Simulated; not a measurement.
# Bi2O2I2, r2SCAN: a self-consistent calculation at fixed positions

Program: an electronic-structure code (development build), plane waves with its own PAW datasets. The cell is strained, with displaced atoms. It was generated, and needn't be a real material.

## Input

Lengths are in Å, energies in eV and positions fractional. Keys for the starting density, mixing and convergence are left out.

```yaml
crystal:
  lattice:
    - [4.020686, 0.004765, -0.092129]
    - [0.004765, 3.970797, -0.035362]
    - [-0.20999, -0.080601, 9.309408]
  atoms:
    - { symbol: Bi, position: [0.994026, 0.502726, 0.129272] }
    - { symbol: Bi, position: [0.501224, 0.994264, 0.86876] }
    - { symbol: O, position: [0.998409, 0.993042, 0.002516] }
    - { symbol: O, position: [0.498549, 0.504814, 0.999507] }
    - { symbol: I, position: [0.995243, 0.493217, 0.665841] }
    - { symbol: I, position: [0.500211, 0.997108, 0.335511] }
kpoints:
  mp_grid: { grid: [5, 5, 2], shift: [0.0, 0.5, 0.5] }
magnetization:
  spin_polarized: false
scf:
  occupations: { method: cold, width: 0.0147 }
  lower_state_search: "off"
hamiltonian:
  pseudopotentials: { kind: paw }
  xc: r2scan
basis:
  ecutwfc: 500
```

## Result

- Free energy: -41016.3299 eV per cell, -6836.0550 eV per atom (its zero depends on the PAW datasets)
- Energy extrapolated to zero smearing: -41016.3299 eV per cell
- Valence electrons: 76
- k-points at the start of the run: 25
- Spin: not polarised

Electrons near each atom are the smooth valence density's integral over a sphere (radii in Å: Bi 1.40, O 0.95, I 1.40). The spheres may overlap, only waves up to 11 Å⁻¹ are summed, and the values aren't ionic charges.

| Atom | Electrons |
|---|---|
| Bi 1 | 12.59 |
| Bi 2 | 12.57 |
| O 3 | 5.68 |
| O 4 | 5.68 |
| I 5 | 15.10 |
| I 6 | 15.11 |

Long-wave Fourier components of the smooth valence density, as its integral over the cell times exp(-iG·r), in electrons:

| h k l | d, Å | Re | Im |
|---|---|---|---|
| 0 0 1 | 9.301 | 14.2 | 0.10 |
| 0 0 2 | 4.651 | -3.77 | -0.03 |
| 1 0 0 | 4.018 | -0.02 | 0.82 |
| 0 1 0 | 3.970 | 0.00 | 0.61 |
| 1 0 -1 | 3.751 | 0.27 | -6.56 |
| 0 1 -1 | 3.675 | -0.68 | 7.63 |
| 0 1 1 | 3.629 | 0.30 | -5.90 |
| 1 0 1 | 3.629 | 0.08 | 6.66 |
| 1 0 -2 | 3.111 | -0.46 | 34.4 |
| 0 0 3 | 3.100 | 17.4 | -0.68 |
| 0 1 -2 | 3.046 | 0.64 | -33.1 |
| 0 1 2 | 2.994 | -0.72 | 33.5 |
| 1 0 2 | 2.974 | 0.52 | -33.3 |
| 1 1 0 | 2.826 | -25.1 | -1.07 |

This state isn't known to be the ground state.
